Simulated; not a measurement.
# RuBr2, PBE with spin-orbit coupling: a self-consistent calculation at fixed positions

Program: an electronic-structure code (development build), plane waves with its own PAW datasets. The cell is a known structure type with other elements put in, at an estimated volume. It was generated, and needn't be a real material.

## Input

Lengths are in Å, energies in eV and positions fractional. Keys for the starting density, mixing and convergence are left out.

```yaml
crystal:
  lattice:
    - [3.741166, 0.0, 0.0]
    - [-1.870583, 3.239951, 0.0]
    - [-1.870583, 1.079984, 6.142965]
  atoms:
    - { symbol: Ru, position: [0.0, 0.0, 0.0] }
    - { symbol: Br, position: [0.255, 0.745, 0.765] }
    - { symbol: Br, position: [0.745, 0.255, 0.235] }
kpoints:
  mp_grid: { grid: [6, 6, 3], shift: [0.0, 0.0, 0.0] }
magnetization:
  noncollinear: true
  spin_orbit: true
scf:
  occupations: { method: methfessel_paxton, width: 0.0375 }
hamiltonian:
  pseudopotentials: { kind: paw_fr }
  xc: pbe
basis:
  ecutwfc: 420
```

## Result

- Free energy: -11447.4661 eV per cell, -3815.8220 eV per atom (its zero depends on the PAW datasets)
- Energy extrapolated to zero smearing: -11447.4661 eV per cell
- Valence electrons: 30
- k-points at the start of the run: 34
- Spin: spinor wavefunctions, with every site's spin moment under 0.01 μB

Electrons near each atom are the smooth valence density's integral over a sphere (radii in Å: Ru 1.40, Br 1.40). The spheres may overlap, only waves up to 11 Å⁻¹ are summed, and the values aren't ionic charges.

| Atom | Electrons |
|---|---|
| Ru 1 | 14.98 |
| Br 2 | 6.11 |
| Br 3 | 6.11 |

Long-wave Fourier components of the smooth valence density, as its integral over the cell times exp(-iG·r), in electrons:

| h k l | d, Å | Re | Im |
|---|---|---|---|
| 0 0 1 | 6.143 | 15.1 | 0.00 |
| 0 1 0 | 3.191 | 10.0 | 0.00 |
| 1 0 0 | 3.191 | 10.0 | 0.00 |
| 1 -1 -1 | 3.191 | 10.0 | 0.00 |
| 0 0 2 | 3.071 | 4.16 | 0.00 |
| 0 1 1 | 3.057 | 4.01 | 0.00 |
| 1 0 -1 | 3.057 | 4.01 | 0.00 |
| 1 -1 0 | 3.057 | 4.01 | 0.00 |
| 0 1 -1 | 2.650 | 12.7 | 0.00 |
| 1 0 1 | 2.650 | 12.7 | 0.00 |
| 1 -1 -2 | 2.650 | 12.7 | 0.00 |
| 0 1 2 | 2.433 | 7.20 | 0.00 |
| 1 0 -2 | 2.433 | 7.20 | 0.00 |
| 1 -1 1 | 2.433 | 7.20 | 0.00 |

This state isn't known to be the ground state.
